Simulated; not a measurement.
# YKS2, BLYP: a self-consistent calculation at fixed positions

Program: an electronic-structure code (development build), plane waves with its own PAW datasets. The cell matches entry 2105803 of the Crystallography Open Database, at 1.039 times its volume per atom.

## Input

Lengths are in Å, energies in eV and positions fractional. Keys for the starting density, mixing and convergence are left out.

```yaml
crystal:
  lattice:
    - [4.073401, 0.0, 0.0]
    - [-2.0367, 3.527671, 0.0]
    - [0.0, -2.351777, 7.38863]
  atoms:
    - { symbol: "Y", position: [0.5, 0.0, 0.5] }
    - { symbol: K, position: [0.0, 0.0, 0.0] }
    - { symbol: S, position: [0.23444, 0.46888, 0.70332] }
    - { symbol: S, position: [0.76556, 0.53112, 0.29668] }
kpoints:
  mp_grid: { grid: [5, 5, 3], shift: [0.0, 0.0, 0.0] }
magnetization:
  spin_polarized: false
scf:
  occupations: { method: fermi_dirac }
  lower_state_search: "off"
hamiltonian:
  pseudopotentials: { kind: paw }
  xc: blyp
basis:
  ecutwfc: 420
```

## Result

- Free energy: -7226.0186 eV per cell, -1806.5047 eV per atom (its zero depends on the PAW datasets)
- Energy extrapolated to zero smearing: -7226.0186 eV per cell
- Valence electrons: 32
- k-points at the start of the run: 24
- Spin: not polarised

Electrons near each atom are the smooth valence density's integral over a sphere (radii in Å: Y 1.40, K 1.40, S 1.32). The spheres may overlap, only waves up to 11 Å⁻¹ are summed, and the values aren't ionic charges.

| Atom | Electrons |
|---|---|
| Y 1 | 8.78 |
| K 2 | 7.85 |
| S 3 | 5.40 |
| S 4 | 5.40 |

Long-wave Fourier components of the smooth valence density, as its integral over the cell times exp(-iG·r), in electrons:

| h k l | d, Å | Re | Im |
|---|---|---|---|
| 0 0 1 | 7.389 | -4.56 | 0.00 |
| 0 0 2 | 3.694 | 6.23 | 0.00 |
| 0 1 -1 | 3.484 | 0.34 | 0.00 |
| 1 0 0 | 3.484 | 0.34 | 0.00 |
| 1 -1 0 | 3.484 | 0.34 | 0.00 |
| 0 1 0 | 3.361 | 5.06 | 0.00 |
| 1 0 -1 | 3.361 | 5.06 | 0.00 |
| 1 -1 1 | 3.361 | 5.06 | 0.00 |
| 0 1 -2 | 2.976 | 15.2 | 0.00 |
| 1 0 1 | 2.976 | 15.2 | 0.00 |
| 1 -1 -1 | 2.976 | 15.2 | 0.00 |
| 0 1 1 | 2.760 | 2.11 | 0.00 |
| 1 0 -2 | 2.760 | 2.11 | 0.00 |
| 1 -1 2 | 2.760 | 2.11 | 0.00 |

This state isn't known to be the ground state.
